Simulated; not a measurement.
# HgTiO3, ωPBEh: a self-consistent calculation at fixed positions

Program: an electronic-structure code (development build), plane waves with its own PAW datasets. The cell is a known structure type with other elements put in, at an estimated volume. It was generated, and needn't be a real material.

## Input

Lengths are in Å, energies in eV and positions fractional. Keys for the starting density, mixing and convergence are left out.

```yaml
crystal:
  lattice:
    - [3.83923155, 0.0, 0.0]
    - [0.0, 3.83923155, 0.0]
    - [0.0, 0.0, 4.10312333]
  atoms:
    - { symbol: Hg, position: [0.0, 0.0, 0.0], spin: 0.0 }
    - { symbol: Ti, position: [0.5, 0.5, 0.541], spin: 1.0 }
    - { symbol: O, position: [0.5, 0.5, 0.1148], spin: 0.0 }
    - { symbol: O, position: [0.5, 0.0, 0.6208], spin: 0.0 }
    - { symbol: O, position: [0.0, 0.5, 0.6208], spin: 0.0 }
kpoints:
  mp_grid: { grid: [3, 3, 3], shift: [0, 0, 0] }
magnetization:
  spin_polarized: true
scf:
  occupations: { method: fermi_dirac }
hamiltonian:
  pseudopotentials: { kind: paw }
  xc: wpbeh
basis:
  ecutwfc: 420
```

## Result

The hybrid ran on the mesh above. Its free energy and density were then corrected to a 5×5×5 mesh, by adding the change that a PBE run showed between the two meshes.

- Free energy: -18008.8370 eV per cell, -3601.7674 eV per atom (its zero depends on the PAW datasets)
- Valence electrons: 50
- k-points at the start of the run: 6
- Spin: collinear, with every site's spin moment under 0.01 μB

Electrons near each atom are the smooth valence density's integral over a sphere (radii in Å: Hg 1.40, Ti 1.40, O 0.95). The spheres may overlap, only waves up to 11 Å⁻¹ are summed, and the values aren't ionic charges.

| Atom | Electrons |
|---|---|
| Hg 1 | 18.22 |
| Ti 2 | 12.17 |
| O 3 | 5.73 |
| O 4 | 5.75 |
| O 5 | 5.75 |

Long-wave Fourier components of the smooth valence density, as its integral over the cell times exp(-iG·r), in electrons:

| h k l | d, Å | Re | Im |
|---|---|---|---|
| 0 0 1 | 4.103 | 3.08 | 5.97 |
| 0 1 0 | 3.839 | 1.19 | 0.00 |
| 1 0 0 | 3.839 | 1.19 | 0.00 |
| 0 1 1 | 2.803 | 15.0 | 1.19 |
| 0 1 -1 | 2.803 | 15.0 | -1.19 |
| 1 0 1 | 2.803 | 15.0 | 1.19 |
| 1 0 -1 | 2.803 | 15.0 | -1.19 |
| 1 1 0 | 2.715 | 13.7 | 0.00 |
| 1 -1 0 | 2.715 | 13.7 | 0.00 |
| 1 1 1 | 2.264 | 11.9 | -5.86 |
| 1 1 -1 | 2.264 | 11.9 | 5.86 |
| 1 -1 1 | 2.264 | 11.9 | -5.86 |
| 1 -1 -1 | 2.264 | 11.9 | 5.86 |
| 0 0 2 | 2.052 | 13.2 | -11.9 |

This state isn't known to be the ground state. A hybrid can settle in a wrong state on a partly filled d or f shell, so these values are doubtful.
